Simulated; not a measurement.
# O6La2Al2, PBEsol: a self-consistent calculation at fixed positions

Program: an electronic-structure code (development build), plane waves with its own PAW datasets. The cell is a known structure type with other elements put in, then strained and with its atoms displaced. It was generated, and needn't be a real material.

## Input

Lengths are in Å, energies in eV and positions fractional. Keys for the starting density, mixing and convergence are left out.

```yaml
crystal:
  lattice:
    - [2.750722, 1.577361, 4.448781]
    - [-2.798502, 1.590185, 4.473662]
    - [-0.012784, -3.168668, 4.461625]
  atoms:
    - { symbol: O, position: [0.776862, 0.711541, 0.258909] }
    - { symbol: O, position: [0.243572, 0.796471, 0.708083] }
    - { symbol: O, position: [0.705434, 0.252611, 0.790362] }
    - { symbol: O, position: [0.203752, 0.29665, 0.747738] }
    - { symbol: O, position: [0.749118, 0.202677, 0.297066] }
    - { symbol: O, position: [0.291733, 0.746576, 0.213253] }
    - { symbol: La, position: [0.2442, 0.264699, 0.241736] }
    - { symbol: La, position: [0.739051, 0.759905, 0.751419] }
    - { symbol: Al, position: [0.003561, 0.996626, 0.001286] }
    - { symbol: Al, position: [0.507753, 0.494054, 0.503565] }
kpoints:
  mp_grid: { grid: [4, 4, 4], shift: [0.5, 0.0, 0.5] }
magnetization:
  spin_polarized: false
scf:
  occupations: { method: fermi_dirac }
  lower_state_search: "off"
hamiltonian:
  pseudopotentials: { kind: paw }
  xc: pbesol
basis:
  ecutwfc: 420
```

## Result

- Free energy: -16754.7852 eV per cell, -1675.4785 eV per atom (its zero depends on the PAW datasets)
- Energy extrapolated to zero smearing: -16754.7852 eV per cell
- Valence electrons: 64
- k-points at the start of the run: 32
- Spin: not polarised

Electrons near each atom are the smooth valence density's integral over a sphere (radii in Å: O 0.95, La 1.40, Al 1.40). The spheres may overlap, only waves up to 11 Å⁻¹ are summed, and the values aren't ionic charges.

| Atom | Electrons |
|---|---|
| O 1 | 5.73 |
| O 2 | 5.71 |
| O 3 | 5.73 |
| O 4 | 5.72 |
| O 5 | 5.72 |
| O 6 | 5.72 |
| La 7 | 8.14 |
| La 8 | 8.16 |
| Al 9 | 3.29 |
| Al 10 | 3.50 |

Long-wave Fourier components of the smooth valence density, as the integral over the cell of the density times exp(-iG·r), in electrons:

| h k l | d, Å | Re | Im |
|---|---|---|---|
| 0 1 0 | 4.531 | -0.13 | 0.09 |
| 1 0 0 | 4.492 | -0.47 | 0.15 |
| 0 0 1 | 4.479 | -0.37 | 0.07 |
| 1 1 1 | 4.461 | -0.15 | 0.02 |
| 0 1 1 | 3.905 | 0.16 | 0.27 |
| 1 0 1 | 3.887 | 0.01 | -0.48 |
| 1 1 0 | 3.874 | 0.10 | 0.27 |
| 1 -1 0 | 2.775 | -1.39 | 1.28 |
| 0 1 -1 | 2.757 | -1.93 | -0.59 |
| 1 2 1 | 2.755 | -0.44 | -0.53 |
| 1 0 -1 | 2.746 | -1.78 | -0.68 |
| 1 1 2 | 2.736 | -0.60 | 0.19 |
| 2 1 1 | 2.732 | -0.63 | -0.14 |
| 0 2 1 | 2.366 | -7.96 | 0.29 |

This state isn't known to be the ground state.
